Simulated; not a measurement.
# Ce6S8Ge2, a composed functional: a self-consistent calculation at fixed positions

Program: an electronic-structure code (development build), plane waves with its own PAW datasets. The cell is a known structure type with other elements put in, then strained and with its atoms displaced. It was generated, and needn't be a real material.

## Input

Lengths are in Å, energies in eV and positions fractional. Keys for the starting density, mixing and convergence are left out.

```yaml
crystal:
  lattice:
    - [5.084113, 5.3551, -0.008706]
    - [5.039403, -5.312675, 0.006755]
    - [0.001404, 0.010553, -7.297587]
  atoms:
    - { symbol: Ce, position: [0.233736, 0.245307, 0.490342] }
    - { symbol: Ce, position: [0.802011, 0.752956, 0.986052] }
    - { symbol: Ce, position: [0.786365, 0.782894, 0.488569] }
    - { symbol: Ce, position: [0.244141, 0.184468, 0.044256] }
    - { symbol: S, position: [0.553224, 0.424878, 0.182241] }
    - { symbol: S, position: [0.442516, 0.564141, 0.685968] }
    - { symbol: S, position: [0.907595, 0.084691, 0.21682] }
    - { symbol: S, position: [0.073507, 0.900373, 0.740919] }
    - { symbol: Ce, position: [0.717725, 0.319737, 0.525149] }
    - { symbol: Ce, position: [0.307981, 0.666884, 0.05637] }
    - { symbol: S, position: [0.95471, 0.378052, 0.845015] }
    - { symbol: S, position: [0.042463, 0.584067, 0.37283] }
    - { symbol: S, position: [0.595078, 0.071591, 0.872123] }
    - { symbol: S, position: [0.411924, 0.928843, 0.349027] }
    - { symbol: Ge, position: [0.746702, 0.251792, 0.977289] }
    - { symbol: Ge, position: [0.269467, 0.766278, 0.522762] }
kpoints:
  mp_grid: { grid: [3, 3, 3], shift: [0.5, 0.0, 0.5] }
magnetization:
  spin_polarized: false
scf:
  occupations: { method: gaussian, width: 0.2749 }
  lower_state_search: standard
hamiltonian:
  pseudopotentials: { kind: paw }
  xc: { exchange: r2scan, correlation: pbesol }
basis:
  ecutwfc: 500
```

## Result

- Free energy: -55499.3510 eV per cell, -3468.7094 eV per atom (its zero depends on the PAW datasets)
- Energy extrapolated to zero smearing: -55498.5811 eV per cell
- Valence electrons: 148
- k-points at the start of the run: 14
- Spin: not polarised

Electrons near each atom are the smooth valence density's integral over a sphere (radii in Å: Ce 1.40, S 1.32, Ge 1.40). The spheres may overlap, only waves up to 11 Å⁻¹ are summed, and the values aren't ionic charges.

| Atom | Electrons |
|---|---|
| Ce 1 | 9.34 |
| Ce 2 | 9.33 |
| Ce 3 | 9.40 |
| Ce 4 | 9.37 |
| S 5 | 5.44 |
| S 6 | 5.39 |
| S 7 | 5.41 |
| S 8 | 5.41 |
| Ce 9 | 9.34 |
| Ce 10 | 9.34 |
| S 11 | 5.66 |
| S 12 | 5.49 |
| S 13 | 5.86 |
| S 14 | 5.68 |
| Ge 15 | 14.04 |
| Ge 16 | 13.47 |

Long-wave Fourier components of the smooth valence density, as its integral over the cell times exp(-iG·r), in electrons:

| h k l | d, Å | Re | Im |
|---|---|---|---|
| 1 0 0 | 7.374 | 0.01 | 0.51 |
| 0 1 0 | 7.312 | -1.17 | -0.78 |
| 0 0 1 | 7.298 | -0.11 | -1.21 |
| 1 -1 0 | 5.334 | -10.2 | -2.92 |
| 1 0 1 | 5.193 | -5.61 | 16.7 |
| 1 0 -1 | 5.181 | 5.06 | 13.1 |
| 0 1 -1 | 5.170 | 2.05 | -15.9 |
| 0 1 1 | 5.161 | 1.34 | -17.1 |
| 1 1 0 | 5.062 | 16.9 | -0.70 |
| 1 -1 1 | 4.312 | 1.94 | 0.80 |
| 1 -1 -1 | 4.300 | -0.03 | 9.37 |
| 1 1 1 | 4.160 | 2.10 | 8.05 |
| 1 1 -1 | 4.158 | 2.12 | -1.37 |
| 2 0 0 | 3.687 | -35.8 | 9.25 |

This state isn't known to be the ground state.
